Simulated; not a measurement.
# In2Sb4S8Br2, PBE: a self-consistent calculation at fixed positions

Program: an electronic-structure code (development build), plane waves with its own PAW datasets. The cell is a slab in vacuum. It was generated, and needn't be a real material.

## Input

Lengths are in Å, energies in eV and positions fractional. Keys for the starting density, mixing and convergence are left out.

```yaml
crystal:
  lattice:
    - [10.284798, 0.0, 0.0]
    - [-4.359009, 10.594081, 0.0]
    - [0.0, 0.0, 20.26330989]
  atoms:
    - { symbol: In, position: [0.101403, 0.448556, 0.43030051] }
    - { symbol: In, position: [0.860867, 0.596937, 0.49656669] }
    - { symbol: Sb, position: [0.267798, 0.273866, 0.5692854] }
    - { symbol: Sb, position: [0.653558, 0.840264, 0.55023389] }
    - { symbol: Sb, position: [0.280966, 0.935489, 0.50660365] }
    - { symbol: Sb, position: [0.684574, 0.11339, 0.43040307] }
    - { symbol: S, position: [0.075119, 0.663441, 0.41947737] }
    - { symbol: S, position: [0.891501, 0.384845, 0.52147659] }
    - { symbol: S, position: [0.498403, 0.875797, 0.43095083] }
    - { symbol: S, position: [0.474523, 0.173891, 0.50419439] }
    - { symbol: S, position: [0.128982, 0.038207, 0.58052263] }
    - { symbol: S, position: [0.782277, 0.075458, 0.53817394] }
    - { symbol: S, position: [0.116446, 0.223967, 0.46173168] }
    - { symbol: S, position: [0.843906, 0.809887, 0.47432629] }
    - { symbol: Br, position: [0.288705, 0.577903, 0.54113587] }
    - { symbol: Br, position: [0.623423, 0.533684, 0.57827267] }
kpoints:
  mp_grid: { grid: [2, 2, 1], shift: [0.0, 0.0, 0.0] }
magnetization:
  spin_polarized: false
scf:
  occupations: { method: fermi_dirac }
  lower_state_search: "off"
hamiltonian:
  pseudopotentials: { kind: paw }
  xc: pbe
efield:
  axis: 3
  dipole_correction: true
basis:
  ecutwfc: 420
```

## Result

- Free energy: -49915.9637 eV per cell, -3119.7477 eV per atom (its zero depends on the PAW datasets)
- Energy extrapolated to zero smearing: -49915.9009 eV per cell
- Valence electrons: 148
- k-points at the start of the run: 4
- Spin: not polarised

Electrons near each atom are the smooth valence density's integral over a sphere (radii in Å: In 1.40, Sb 1.40, S 1.32, Br 1.40). The spheres may overlap, only waves up to 11 Å⁻¹ are summed, and the values aren't ionic charges.

| Atom | Electrons |
|---|---|
| In 1 | 11.24 |
| In 2 | 11.31 |
| Sb 3 | 12.77 |
| Sb 4 | 12.80 |
| Sb 5 | 12.70 |
| Sb 6 | 12.81 |
| S 7 | 5.13 |
| S 8 | 5.09 |
| S 9 | 5.04 |
| S 10 | 5.02 |
| S 11 | 5.11 |
| S 12 | 5.20 |
| S 13 | 5.05 |
| S 14 | 5.13 |
| Br 15 | 5.98 |
| Br 16 | 6.00 |

Long-wave Fourier components of the smooth valence density, as its integral over the cell times exp(-iG·r), in electrons:

| h k l | d, Å | Re | Im |
|---|---|---|---|
| 0 0 1 | 20.263 | -137 | 2.04 |
| 0 1 0 | 10.594 | 8.06 | -2.16 |
| 0 0 2 | 10.132 | 109 | -3.96 |
| 1 0 0 | 9.511 | 3.98 | -0.56 |
| 0 1 1 | 9.388 | -7.27 | 1.67 |
| 0 1 -1 | 9.388 | -8.67 | 0.69 |
| 1 -1 0 | 8.976 | -8.18 | 8.89 |
| 1 0 1 | 8.610 | -0.30 | -6.61 |
| 1 0 -1 | 8.610 | -7.37 | 6.61 |
| 1 -1 1 | 8.207 | 11.9 | 13.1 |
| 1 -1 -1 | 8.207 | 4.34 | -27.3 |
| 0 1 2 | 7.322 | 7.00 | 0.53 |
| 0 1 -2 | 7.322 | 8.32 | 2.52 |
| 1 0 2 | 6.934 | -2.59 | 13.1 |

This state isn't known to be the ground state.
